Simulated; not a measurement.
# Se8H15, a composed functional: a self-consistent calculation at fixed positions

Program: an electronic-structure code (development build), plane waves with its own PAW datasets. The cell is a crystal's, with a point defect. It was generated, and needn't be a real material. It carries a charge of -1 e.

## Input

Lengths are in Å, energies in eV and positions fractional. Keys for the starting density, mixing and convergence are left out.

```yaml
crystal:
  lattice:
    - [-2.998681, 5.872164, 3.033676]
    - [5.884976, 0.048404, 5.858157]
    - [3.032283, 5.857362, -2.970469]
  atoms:
    - { symbol: Se, position: [0.99181, 0.007831, 0.992613] }
    - { symbol: Se, position: [0.009777, 0.504854, 0.998608] }
    - { symbol: Se, position: [0.515223, 0.502831, 0.492675] }
    - { symbol: Se, position: [0.505586, 0.748345, 0.990745] }
    - { symbol: Se, position: [0.504701, 0.007828, 0.486434] }
    - { symbol: Se, position: [0.490987, 0.248902, 0.001587] }
    - { symbol: Se, position: [0.001711, 0.246369, 0.506205] }
    - { symbol: Se, position: [0.001388, 0.755427, 0.483174] }
    - { symbol: H, position: [0.122767, 0.242052, 0.121946] }
    - { symbol: H, position: [0.129391, 0.754879, 0.12929] }
    - { symbol: H, position: [0.622978, 0.743364, 0.626171] }
    - { symbol: H, position: [0.635361, 0.993234, 0.120448] }
    - { symbol: H, position: [0.623954, 0.244982, 0.618124] }
    - { symbol: H, position: [0.636148, 0.501693, 0.136237] }
    - { symbol: H, position: [0.121737, 0.506455, 0.620898] }
    - { symbol: H, position: [0.121743, 0.993195, 0.62454] }
    - { symbol: H, position: [0.369253, 0.751623, 0.373152] }
    - { symbol: H, position: [0.368747, 0.25509, 0.384329] }
    - { symbol: H, position: [0.878478, 0.996164, 0.370369] }
    - { symbol: H, position: [0.868172, 0.246763, 0.878522] }
    - { symbol: H, position: [0.881534, 0.752871, 0.874933] }
    - { symbol: H, position: [0.375619, 0.505343, 0.862368] }
    - { symbol: H, position: [0.3634, 0.010014, 0.876377] }
kpoints:
  mp_grid: { grid: [3, 2, 3], shift: [0.5, 0.5, 0.0] }
magnetization:
  spin_polarized: false
scf:
  occupations: { method: fermi_dirac }
  lower_state_search: "off"
hamiltonian:
  pseudopotentials: { kind: paw }
  xc: { exchange: r2scan, correlation: pbe }
total_charge: -1
basis:
  ecutwfc: 500
```

## Result

- Free energy: -44025.1219 eV per cell, -1914.1357 eV per atom (its zero depends on the PAW datasets)
- Energy extrapolated to zero smearing: -44025.0329 eV per cell
- Valence electrons: 144
- k-points at the start of the run: 9
- Spin: not polarised

Electrons near each atom are the smooth valence density's integral over a sphere (radii in Å: Se 1.40, H 0.66). The spheres may overlap, only waves up to 11 Å⁻¹ are summed, and the values aren't ionic charges.

| Atom | Electrons |
|---|---|
| Se 1 | 14.61 |
| Se 2 | 14.59 |
| Se 3 | 14.59 |
| Se 4 | 14.61 |
| Se 5 | 14.60 |
| Se 6 | 14.60 |
| Se 7 | 14.60 |
| Se 8 | 14.59 |
| H 9 | 0.39 |
| H 10 | 0.39 |
| H 11 | 0.40 |
| H 12 | 0.40 |
| H 13 | 0.39 |
| H 14 | 0.40 |
| H 15 | 0.38 |
| H 16 | 0.39 |
| H 17 | 0.39 |
| H 18 | 0.39 |
| H 19 | 0.39 |
| H 20 | 0.39 |
| H 21 | 0.39 |
| H 22 | 0.39 |
| H 23 | 0.39 |

Long-wave Fourier components of the smooth valence density, as the integral over the cell of the density times exp(-iG·r), in electrons:

| h k l | d, Å | Re | Im |
|---|---|---|---|
| 0 1 0 | 8.303 | 1.76 | -0.66 |
| 1 0 0 | 6.900 | -0.37 | 0.44 |
| 0 0 1 | 6.876 | 0.60 | -0.79 |
| 1 0 1 | 5.864 | 0.18 | -0.09 |
| 0 1 1 | 5.324 | -0.08 | -0.44 |
| 1 1 0 | 5.315 | 0.29 | 1.35 |
| 1 -1 0 | 5.298 | 2.68 | 0.92 |
| 0 1 -1 | 5.269 | -2.26 | 0.87 |
| 1 1 1 | 4.817 | 0.80 | 1.89 |
| 1 -1 1 | 4.764 | -2.56 | 3.31 |
| 1 0 -1 | 4.255 | 0.61 | -2.50 |
| 0 2 0 | 4.152 | -0.81 | -4.08 |
| 1 -1 -1 | 3.794 | 2.47 | 1.83 |
| 1 1 -1 | 3.780 | -4.90 | 0.68 |

This state isn't known to be the ground state.
